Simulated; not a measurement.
# LiAl2O5GeCl, r2SCAN: a self-consistent calculation at fixed positions

Program: an electronic-structure code (development build), plane waves with its own PAW datasets. The cell is a crystal's, with a point defect. It was generated, and needn't be a real material.

## Input

Lengths are in Å, energies in eV and positions fractional. Keys for the starting density, mixing and convergence are left out.

```yaml
crystal:
  lattice:
    - [5.268338, -0.024432, 0.16995]
    - [-2.655328, 4.575532, -0.085872]
    - [0.238485, -0.001453, 7.365061]
  atoms:
    - { symbol: Li, position: [0.998112, 0.009044, 0.997628] }
    - { symbol: Al, position: [0.334209, 0.663596, 0.001315] }
    - { symbol: Al, position: [0.663247, 0.329492, 9.8e-05] }
    - { symbol: O, position: [0.991262, 0.630706, 0.13253] }
    - { symbol: O, position: [0.364678, 0.370055, 0.135506] }
    - { symbol: O, position: [0.635372, 0.000639, 0.133731] }
    - { symbol: O, position: [0.36264, 0.000427, 0.862052] }
    - { symbol: Ge, position: [0.631391, 0.636947, 0.864996] }
    - { symbol: O, position: [0.001705, 0.35905, 0.867862] }
    - { symbol: Cl, position: [0.999074, 0.999227, 0.496326] }
kpoints:
  mp_grid: { grid: [4, 4, 3], shift: [0.5, 0.5, 0.0] }
magnetization:
  spin_polarized: false
scf:
  occupations: { method: fermi_dirac, width: 0.0171 }
  lower_state_search: "off"
hamiltonian:
  pseudopotentials: { kind: paw }
  xc: r2scan
basis:
  ecutwfc: 500
```

## Result

- Free energy: -9506.1936 eV per cell, -950.6194 eV per atom (its zero depends on the PAW datasets)
- Energy extrapolated to zero smearing: -9506.1886 eV per cell
- Valence electrons: 60
- k-points at the start of the run: 24
- Spin: not polarised

Electrons near each atom are the smooth valence density's integral over a sphere (radii in Å: Li 1.40, Al 1.40, O 0.95, Ge 1.40, Cl 1.28). The spheres may overlap, only waves up to 11 Å⁻¹ are summed, and the values aren't ionic charges.

| Atom | Electrons |
|---|---|
| Li 1 | 3.31 |
| Al 2 | 3.78 |
| Al 3 | 3.68 |
| O 4 | 5.54 |
| O 5 | 5.59 |
| O 6 | 5.55 |
| O 7 | 5.54 |
| Ge 8 | 13.03 |
| O 9 | 5.57 |
| Cl 10 | 5.87 |

Long-wave Fourier components of the smooth valence density, as its integral over the cell times exp(-iG·r), in electrons:

| h k l | d, Å | Re | Im |
|---|---|---|---|
| 0 0 1 | 7.354 | 28.2 | 5.11 |
| 1 -1 0 | 4.576 | 9.03 | 0.80 |
| 0 1 0 | 4.563 | -1.33 | 4.37 |
| 1 0 0 | 4.539 | -1.58 | 4.58 |
| 1 -1 1 | 3.987 | -1.80 | 4.78 |
| 1 0 1 | 3.962 | -11.0 | -0.05 |
| 0 1 1 | 3.877 | -11.5 | 0.27 |
| 0 1 -1 | 3.877 | -5.02 | 5.02 |
| 1 -1 -1 | 3.791 | -1.26 | -3.45 |
| 1 0 -1 | 3.770 | -5.24 | 5.85 |
| 0 0 2 | 3.677 | 4.12 | 5.82 |
| 1 -1 2 | 2.948 | 4.08 | 5.61 |
| 1 0 2 | 2.938 | 2.45 | -3.53 |
| 0 1 2 | 2.863 | 1.38 | -3.41 |

This state isn't known to be the ground state.
